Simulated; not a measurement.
# Er2N2, PBE +U: a self-consistent calculation at fixed positions

Program: an electronic-structure code (development build), plane waves with its own PAW datasets. The cell is a known structure type with other elements put in, at an estimated volume. It was generated, and needn't be a real material.

## Input

Lengths are in Å, energies in eV and positions fractional. Keys for the starting density, mixing and convergence are left out.

```yaml
crystal:
  lattice:
    - [2.41972975, 2.41972975, 0.0]
    - [-2.41972975, 2.41972975, 0.0]
    - [0.0, 0.0, 4.83945949]
  atoms:
    - { symbol: Er, position: [0.0, 0.0, 0.0], spin: 3.0 }
    - { symbol: Er, position: [0.5, 0.5, 0.5], spin: 3.0 }
    - { symbol: "N", position: [0.0, 0.0, 0.5] }
    - { symbol: "N", position: [0.5, 0.5, 0.0] }
kpoints:
  mp_grid: { grid: [5, 5, 4], shift: [0.0, 0.0, 0.5] }
magnetization:
  spin_polarized: true
scf:
  occupations: { method: fermi_dirac }
hamiltonian:
  pseudopotentials: { kind: paw }
  xc: pbe
  hubbard:
    projectors: all-electron-ortho-atomic
    sites: [{ species: Er, l: f, u_eff: 4.57 }]
basis:
  ecutwfc: 420
```

## Result

- Free energy: -24947.7456 eV per cell, -6236.9364 eV per atom (its zero depends on the PAW datasets)
- Energy extrapolated to zero smearing: -24947.7424 eV per cell
- Valence electrons: 54
- k-points at the start of the run: 50 (the crystal's symmetry wasn't imposed)
- Spin: collinear
- Total spin moment of the cell: about 6.0 μB

Electrons near each atom are the smooth valence density's integral over a sphere (radii in Å: Er 1.40, N 1.02). The spheres may overlap, only waves up to 11 Å⁻¹ are summed, and the values aren't ionic charges. The spin moments are the program's own, from other spheres that don't overlap.

| Atom | Electrons | Spin moment, μB |
|---|---|---|
| Er 1 | 20.02 | 2.97 |
| Er 2 | 20.02 | 2.97 |
| N 3 | 4.85 | -0.03 |
| N 4 | 4.85 | -0.03 |

Long-wave Fourier components of the smooth valence density, as its integral over the cell times exp(-iG·r), in electrons:

| h k l | d, Å | Re | Im |
|---|---|---|---|
| 0 1 1 | 2.794 | 20.8 | 0.00 |
| 0 1 -1 | 2.794 | 20.8 | 0.00 |
| 1 0 1 | 2.794 | 20.8 | 0.00 |
| 1 0 -1 | 2.794 | 20.8 | 0.00 |
| 1 1 0 | 2.420 | 30.1 | 0.00 |
| 1 -1 0 | 2.420 | 30.1 | 0.00 |
| 0 0 2 | 2.420 | 30.1 | 0.00 |
| 0 2 0 | 1.711 | 19.2 | 0.00 |
| 2 0 0 | 1.711 | 19.2 | 0.00 |
| 1 1 2 | 1.711 | 19.2 | 0.00 |
| 1 1 -2 | 1.711 | 19.2 | 0.00 |
| 1 -1 2 | 1.711 | 19.2 | 0.00 |
| 1 -1 -2 | 1.711 | 19.2 | 0.00 |
| 1 2 1 | 1.459 | 10.7 | 0.00 |

This state isn't known to be the ground state. An open f shell has many self-consistent states, and a run often ends in a higher one.
